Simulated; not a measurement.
# Si4Re4La2, r2SCAN: a self-consistent calculation at fixed positions

Program: an electronic-structure code (development build), plane waves with its own PAW datasets. The cell is strained, with displaced atoms. It was generated, and needn't be a real material.

## Input

Lengths are in Å, energies in eV and positions fractional. Keys for the starting density, mixing and convergence are left out.

```yaml
crystal:
  lattice:
    - [-0.035624, 4.204715, 0.007887]
    - [4.366345, -0.036403, 0.021537]
    - [2.111877, 2.064141, -10.392029]
  atoms:
    - { symbol: Si, position: [0.612651, 0.344041, 0.291872] }
    - { symbol: Si, position: [0.398767, 0.664492, 0.695274] }
    - { symbol: Re, position: [0.918287, 0.70756, 0.586769] }
    - { symbol: Re, position: [0.031351, 0.28026, 0.428512] }
    - { symbol: Re, position: [0.446294, 0.222884, 0.570107] }
    - { symbol: Re, position: [0.547436, 0.748095, 0.431508] }
    - { symbol: La, position: [0.163301, 0.917614, 0.157714] }
    - { symbol: La, position: [0.831783, 0.103241, 0.830404] }
    - { symbol: Si, position: [0.7356, 0.463457, 0.072454] }
    - { symbol: Si, position: [0.267653, 0.521309, 0.932291] }
kpoints:
  mp_grid: { grid: [5, 4, 2], shift: [0.5, 0.5, 0.0] }
magnetization:
  spin_polarized: false
scf:
  occupations: { method: fermi_dirac, width: 0.011 }
  lower_state_search: "off"
hamiltonian:
  pseudopotentials: { kind: paw }
  xc: r2scan
basis:
  ecutwfc: 500
```

## Result

- Free energy: -58612.9825 eV per cell, -5861.2982 eV per atom (its zero depends on the PAW datasets)
- Energy extrapolated to zero smearing: -58612.9824 eV per cell
- Valence electrons: 98
- k-points at the start of the run: 20
- Spin: not polarised

Electrons near each atom are the smooth valence density's integral over a sphere (radii in Å: Si 1.40, Re 1.40, La 1.40). The spheres may overlap, only waves up to 11 Å⁻¹ are summed, and the values aren't ionic charges.

| Atom | Electrons |
|---|---|
| Si 1 | 3.79 |
| Si 2 | 4.04 |
| Re 3 | 13.96 |
| Re 4 | 13.82 |
| Re 5 | 13.98 |
| Re 6 | 13.90 |
| La 7 | 8.22 |
| La 8 | 8.21 |
| Si 9 | 3.50 |
| Si 10 | 3.40 |

Long-wave Fourier components of the smooth valence density, as its integral over the cell times exp(-iG·r), in electrons:

| h k l | d, Å | Re | Im |
|---|---|---|---|
| 0 0 1 | 10.406 | -36.1 | 1.54 |
| 0 0 2 | 5.203 | 20.7 | -2.43 |
| 0 1 0 | 4.281 | 0.84 | -0.86 |
| 0 1 1 | 4.264 | 6.40 | 0.19 |
| 1 0 0 | 4.124 | 2.11 | 3.03 |
| 1 0 1 | 4.118 | -0.89 | -2.41 |
| 0 1 -1 | 3.712 | 3.55 | -0.20 |
| 0 1 2 | 3.678 | 1.27 | -1.81 |
| 1 0 -1 | 3.602 | 9.16 | -2.45 |
| 1 0 2 | 3.589 | -7.96 | -0.18 |
| 0 0 3 | 3.469 | -13.0 | -0.56 |
| 1 -1 0 | 3.054 | 5.28 | -0.10 |
| 0 1 -2 | 3.028 | -10.2 | 0.16 |
| 1 1 1 | 3.003 | 1.16 | 0.07 |

This state isn't known to be the ground state.
